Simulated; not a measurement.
# La2Se4, r2SCAN with spin-orbit coupling: a self-consistent calculation at fixed positions

Program: an electronic-structure code (development build), plane waves with its own PAW datasets. The cell is a known structure type with other elements put in, at an estimated volume. It was generated, and needn't be a real material.

## Input

Lengths are in Å, energies in eV and positions fractional. Keys for the starting density, mixing and convergence are left out.

```yaml
crystal:
  lattice:
    - [1.752857, 3.036034, 0.0]
    - [-1.752857, 3.036034, 0.0]
    - [0.0, 0.0, 13.8204]
  atoms:
    - { symbol: La, position: [0.33333, 0.33334, 0.25] }
    - { symbol: La, position: [0.66666, 0.66667, 0.75] }
    - { symbol: Se, position: [0.33333, 0.33334, 0.621] }
    - { symbol: Se, position: [0.66666, 0.66667, 0.121] }
    - { symbol: Se, position: [0.33333, 0.33334, 0.879] }
    - { symbol: Se, position: [0.66667, 0.66667, 0.379] }
kpoints:
  mp_grid: { grid: [6, 6, 2], shift: [0.0, 0.0, 0.5] }
magnetization:
  noncollinear: true
  spin_orbit: true
scf:
  occupations: { method: fermi_dirac }
hamiltonian:
  pseudopotentials: { kind: paw_fr }
  xc: r2scan
basis:
  ecutwfc: 500
```

## Result

- Free energy: -34403.8493 eV per cell, -5733.9749 eV per atom (its zero depends on the PAW datasets)
- Energy extrapolated to zero smearing: -34403.7578 eV per cell
- Valence electrons: 86
- k-points at the start of the run: 7
- Spin: spinor wavefunctions, with every site's spin moment under 0.01 μB

Electrons near each atom are the smooth valence density's integral over a sphere (radii in Å: La 1.40, Se 1.40). The spheres may overlap, only waves up to 11 Å⁻¹ are summed, and the values aren't ionic charges.

| Atom | Electrons |
|---|---|
| La 1 | 8.67 |
| La 2 | 8.67 |
| Se 3 | 15.21 |
| Se 4 | 15.21 |
| Se 5 | 15.21 |
| Se 6 | 15.21 |

Long-wave Fourier components of the smooth valence density, as its integral over the cell times exp(-iG·r), in electrons:

| h k l | d, Å | Re | Im |
|---|---|---|---|
| 0 0 2 | 6.910 | -14.6 | 0.00 |
| 0 0 4 | 3.455 | -37.3 | 0.00 |
| 1 0 0 | 3.036 | -26.3 | 0.00 |
| 0 1 0 | 3.036 | -26.3 | 0.00 |
| 1 1 0 | 3.036 | -26.3 | 0.00 |
| 0 1 1 | 2.965 | 19.1 | 0.00 |
| 0 1 -1 | 2.965 | -19.1 | 0.00 |
| 1 0 1 | 2.965 | 19.1 | 0.00 |
| 1 0 -1 | 2.965 | -19.1 | 0.00 |
| 1 1 1 | 2.965 | -19.1 | 0.00 |
| 1 1 -1 | 2.965 | 19.1 | 0.00 |
| 0 1 2 | 2.780 | 2.77 | 0.00 |
| 0 1 -2 | 2.780 | 2.77 | 0.00 |
| 1 0 2 | 2.780 | 2.77 | 0.00 |

This state isn't known to be the ground state.
